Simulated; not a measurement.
# VF3K, a composed functional: a self-consistent calculation at fixed positions

Program: an electronic-structure code (development build), plane waves with its own PAW datasets. The cell is strained, with displaced atoms. It was generated, and needn't be a real material.

## Input

Lengths are in Å, energies in eV and positions fractional. Keys for the starting density, mixing and convergence are left out.

```yaml
crystal:
  lattice:
    - [4.018784, -0.093967, 0.123731]
    - [-0.093967, 4.105388, -0.020501]
    - [0.123731, -0.020501, 4.125926]
  atoms:
    - { symbol: V, position: [0.547588, 0.487965, 0.535489], spin: 2.0 }
    - { symbol: F, position: [0.49663, 0.516045, 0.974569] }
    - { symbol: F, position: [0.997775, 0.469861, 0.51068] }
    - { symbol: F, position: [0.531408, 0.034732, 0.497657] }
    - { symbol: K, position: [0.993909, 0.996671, 0.998745] }
kpoints:
  mp_grid: { grid: [5, 5, 5], shift: [0, 0, 0] }
magnetization:
  spin_polarized: true
scf:
  occupations: { method: fermi_dirac }
hamiltonian:
  pseudopotentials: { kind: paw }
  xc:
    exchange: pbe
    correlation: pbe
    exx: { coeff: 0.236, omega: 0.1 }
basis:
  ecutwfc: 420
```

## Result

- Free energy: -6879.8080 eV per cell, -1375.9616 eV per atom (its zero depends on the PAW datasets)
- Energy extrapolated to zero smearing: -6879.8080 eV per cell
- Valence electrons: 43
- k-points at the start of the run: 63
- Spin: collinear
- Total spin moment of the cell: about 3.0 μB

Electrons near each atom are the smooth valence density's integral over a sphere (radii in Å: V 1.40, F 0.96, K 1.40). The spheres may overlap, only waves up to 11 Å⁻¹ are summed, and the values aren't ionic charges. The spin moments are the program's own, from other spheres that don't overlap.

| Atom | Electrons | Spin moment, μB |
|---|---|---|
| V 1 | 13.17 | 1.99 |
| F 2 | 6.82 | 0.04 |
| F 3 | 6.83 | 0.04 |
| F 4 | 6.81 | 0.03 |
| K 5 | 7.84 | 0.00 |

Long-wave Fourier components of the smooth valence density, as its integral over the cell times exp(-iG·r), in electrons:

| h k l | d, Å | Re | Im |
|---|---|---|---|
| 0 0 1 | 4.120 | -9.72 | 3.59 |
| 0 1 0 | 4.102 | -9.86 | -2.52 |
| 1 0 0 | 4.010 | -9.27 | 4.32 |
| 1 0 1 | 2.965 | 6.71 | -5.66 |
| 1 -1 0 | 2.936 | 7.25 | -1.45 |
| 0 1 -1 | 2.918 | 7.50 | 6.59 |
| 0 1 1 | 2.896 | 7.69 | 0.37 |
| 1 1 0 | 2.804 | 7.77 | -0.85 |
| 1 0 -1 | 2.791 | 7.34 | -1.29 |
| 1 -1 1 | 2.449 | 12.4 | 4.58 |
| 1 1 1 | 2.359 | 11.3 | 2.50 |
| 1 -1 -1 | 2.336 | 10.9 | 0.45 |
| 1 1 -1 | 2.279 | 9.90 | -1.60 |
| 0 0 2 | 2.060 | 20.8 | -1.66 |

This state isn't known to be the ground state.
